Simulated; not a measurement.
# Mn2F4, PBE +U: a self-consistent calculation at fixed positions

Program: an electronic-structure code (development build), plane waves with its own PAW datasets. The cell is a known structure type with other elements put in, at an estimated volume. It was generated, and needn't be a real material.

## Input

Lengths are in Å, energies in eV and positions fractional. Keys for the starting density, mixing and convergence are left out.

```yaml
crystal:
  lattice:
    - [4.99600085, 0.0, 0.0]
    - [0.0, 4.99600085, 0.0]
    - [0.0, 0.0, 3.28412954]
  atoms:
    - { symbol: Mn, position: [0.0, 0.0, 0.0], spin: 5.0 }
    - { symbol: Mn, position: [0.5, 0.5, 0.5], spin: 5.0 }
    - { symbol: F, position: [0.304, 0.304, 0.0] }
    - { symbol: F, position: [0.696, 0.696, 0.0] }
    - { symbol: F, position: [0.804, 0.196, 0.5] }
    - { symbol: F, position: [0.196, 0.804, 0.5] }
kpoints:
  mp_grid: { grid: [4, 4, 6], shift: [0.0, 0.0, 0.0] }
magnetization:
  spin_polarized: true
scf:
  occupations: { method: fermi_dirac, width: 0.0249 }
  lower_state_search: full
hamiltonian:
  pseudopotentials: { kind: paw }
  xc: pbe
  hubbard:
    projectors: all-electron-ortho-atomic
    sites: [{ species: Mn, l: d, u_eff: 5.7 }]
basis:
  ecutwfc: 420
```

## Result

- Free energy: -11032.8330 eV per cell, -1838.8055 eV per atom (its zero depends on the PAW datasets)
- Energy extrapolated to zero smearing: -11032.8330 eV per cell
- Valence electrons: 58
- k-points at the start of the run: 52 (the crystal's symmetry wasn't imposed)
- Spin: collinear
- Total spin moment of the cell: about 0.0 μB

Electrons near each atom are the smooth valence density's integral over a sphere (radii in Å: Mn 1.40, F 0.96). The spheres may overlap, only waves up to 11 Å⁻¹ are summed, and the values aren't ionic charges. The spin moments are the program's own, from other spheres that don't overlap.

| Atom | Electrons | Spin moment, μB |
|---|---|---|
| Mn 1 | 13.96 | -4.29 |
| Mn 2 | 13.96 | 4.29 |
| F 3 | 6.74 | 0.02 |
| F 4 | 6.74 | 0.02 |
| F 5 | 6.74 | -0.02 |
| F 6 | 6.74 | -0.02 |

Long-wave Fourier components of the smooth valence density, as its integral over the cell times exp(-iG·r), in electrons:

| h k l | d, Å | Re | Im |
|---|---|---|---|
| 1 1 0 | 3.533 | 24.9 | 0.00 |
| 1 -1 0 | 3.533 | 24.9 | 0.00 |
| 0 1 1 | 2.744 | 12.6 | 0.00 |
| 0 1 -1 | 2.744 | 12.6 | 0.00 |
| 1 0 1 | 2.744 | 12.6 | 0.00 |
| 1 0 -1 | 2.744 | 12.6 | 0.00 |
| 0 2 0 | 2.498 | 3.17 | 0.00 |
| 2 0 0 | 2.498 | 3.17 | 0.00 |
| 1 1 1 | 2.405 | -17.0 | 0.00 |
| 1 1 -1 | 2.405 | -17.0 | 0.00 |
| 1 -1 1 | 2.405 | 17.0 | 0.00 |
| 1 -1 -1 | 2.405 | 17.0 | 0.00 |
| 1 2 0 | 2.234 | 10.6 | 0.00 |
| 1 -2 0 | 2.234 | -10.6 | 0.00 |

This state isn't known to be the ground state.
